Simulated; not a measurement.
# Hf8O16, r2SCAN +U: a self-consistent calculation at fixed positions

Program: an electronic-structure code (development build), plane waves with its own PAW datasets. The cell is a crystal's, with a point defect. It was generated, and needn't be a real material.

## Input

Lengths are in Å, energies in eV and positions fractional. Keys for the starting density, mixing and convergence are left out.

```yaml
crystal:
  lattice:
    - [0.0, 5.08749173, 5.08749173]
    - [5.08749173, 0.0, 5.08749173]
    - [5.08749173, 5.08749173, 0.0]
  atoms:
    - { symbol: Hf, position: [0.005955031, 0.005955031, 0.005955031] }
    - { symbol: Hf, position: [0.005955031, 0.005955031, 0.482134906] }
    - { symbol: Hf, position: [0.005955031, 0.482134906, 0.005955031] }
    - { symbol: Hf, position: [0.0, 0.5, 0.5] }
    - { symbol: Hf, position: [0.482134906, 0.005955031, 0.005955031] }
    - { symbol: Hf, position: [0.5, 0.0, 0.5] }
    - { symbol: Hf, position: [0.5, 0.5, 0.0] }
    - { symbol: Hf, position: [0.5, 0.5, 0.5] }
    - { symbol: O, position: [0.125, 0.125, 0.125] }
    - { symbol: O, position: [0.125, 0.125, 0.625] }
    - { symbol: O, position: [0.125, 0.625, 0.125] }
    - { symbol: O, position: [0.125, 0.625, 0.625] }
    - { symbol: O, position: [0.625, 0.125, 0.125] }
    - { symbol: O, position: [0.625, 0.125, 0.625] }
    - { symbol: O, position: [0.625, 0.625, 0.125] }
    - { symbol: O, position: [0.625, 0.625, 0.625] }
    - { symbol: O, position: [0.375, 0.375, 0.375] }
    - { symbol: O, position: [0.375, 0.375, 0.875] }
    - { symbol: O, position: [0.375, 0.875, 0.375] }
    - { symbol: O, position: [0.375, 0.875, 0.875] }
    - { symbol: O, position: [0.875, 0.375, 0.375] }
    - { symbol: O, position: [0.875, 0.375, 0.875] }
    - { symbol: O, position: [0.875, 0.875, 0.375] }
    - { symbol: O, position: [0.875, 0.875, 0.875], spin: 1.0 }
kpoints:
  mp_grid: { grid: [3, 3, 3], shift: [0.0, 0.0, 0.0] }
magnetization:
  spin_polarized: true
scf:
  occupations: { method: fermi_dirac, width: 0.0675 }
hamiltonian:
  pseudopotentials: { kind: paw }
  xc: r2scan
  hubbard:
    projectors: all-electron-ortho-atomic
    sites: [{ species: O, l: p, u_eff: 6.77 }]
basis:
  ecutwfc: 500
total_charge: 1
```

## Result

- Free energy: -134982.0380 eV per cell, -5624.2516 eV per atom (its zero depends on the PAW datasets)
- Energy extrapolated to zero smearing: -134982.0380 eV per cell
- Valence electrons: 303
- k-points at the start of the run: 14 (the crystal's symmetry wasn't imposed)
- Spin: collinear

Electrons near each atom are the smooth valence density's integral over a sphere (radii in Å: Hf 1.40, O 0.95). The spheres may overlap, only waves up to 11 Å⁻¹ are summed, and the values aren't ionic charges. The spin moments are the program's own, from other spheres that don't overlap.

| Atom | Electrons | Spin moment, μB |
|---|---|---|
| Hf 1 | 23.90 | 0.00 |
| Hf 2 | 23.90 | 0.00 |
| Hf 3 | 23.90 | 0.00 |
| Hf 4 | 23.86 | 0.00 |
| Hf 5 | 23.90 | 0.00 |
| Hf 6 | 23.86 | 0.00 |
| Hf 7 | 23.86 | 0.00 |
| Hf 8 | 23.86 | 0.00 |
| O 9 | 6.03 | 0.01 |
| O 10 | 5.92 | 0.00 |
| O 11 | 5.90 | 0.07 |
| O 12 | 5.92 | 0.00 |
| O 13 | 5.92 | 0.00 |
| O 14 | 5.90 | 0.07 |
| O 15 | 5.92 | 0.00 |
| O 16 | 5.93 | 0.00 |
| O 17 | 5.93 | 0.01 |
| O 18 | 5.94 | 0.00 |
| O 19 | 5.94 | 0.00 |
| O 20 | 5.94 | 0.00 |
| O 21 | 5.94 | 0.00 |
| O 22 | 5.94 | 0.00 |
| O 23 | 5.94 | 0.00 |
| O 24 | 5.61 | 0.81 |

Long-wave Fourier components of the smooth valence density, as its integral over the cell times exp(-iG·r), in electrons:

| h k l | d, Å | Re | Im |
|---|---|---|---|
| 1 1 1 | 5.875 | 0.12 | -5.16 |
| 0 0 1 | 5.875 | -0.12 | -5.16 |
| 0 1 0 | 5.875 | -0.12 | -5.16 |
| 1 0 0 | 5.875 | -0.12 | -5.16 |
| 0 1 1 | 5.088 | 0.00 | -6.69 |
| 1 0 1 | 5.088 | 0.00 | -6.55 |
| 1 1 0 | 5.088 | 0.00 | -6.69 |
| 0 1 -1 | 3.597 | 0.18 | 0.00 |
| 1 1 2 | 3.597 | -0.18 | 0.00 |
| 1 -1 0 | 3.597 | 0.18 | 0.00 |
| 2 1 1 | 3.597 | -0.18 | 0.00 |
| 0 2 1 | 3.068 | -0.28 | -1.51 |
| 1 2 2 | 3.068 | -0.28 | 1.51 |
| 2 0 1 | 3.068 | -0.36 | -1.43 |

This state isn't known to be the ground state.
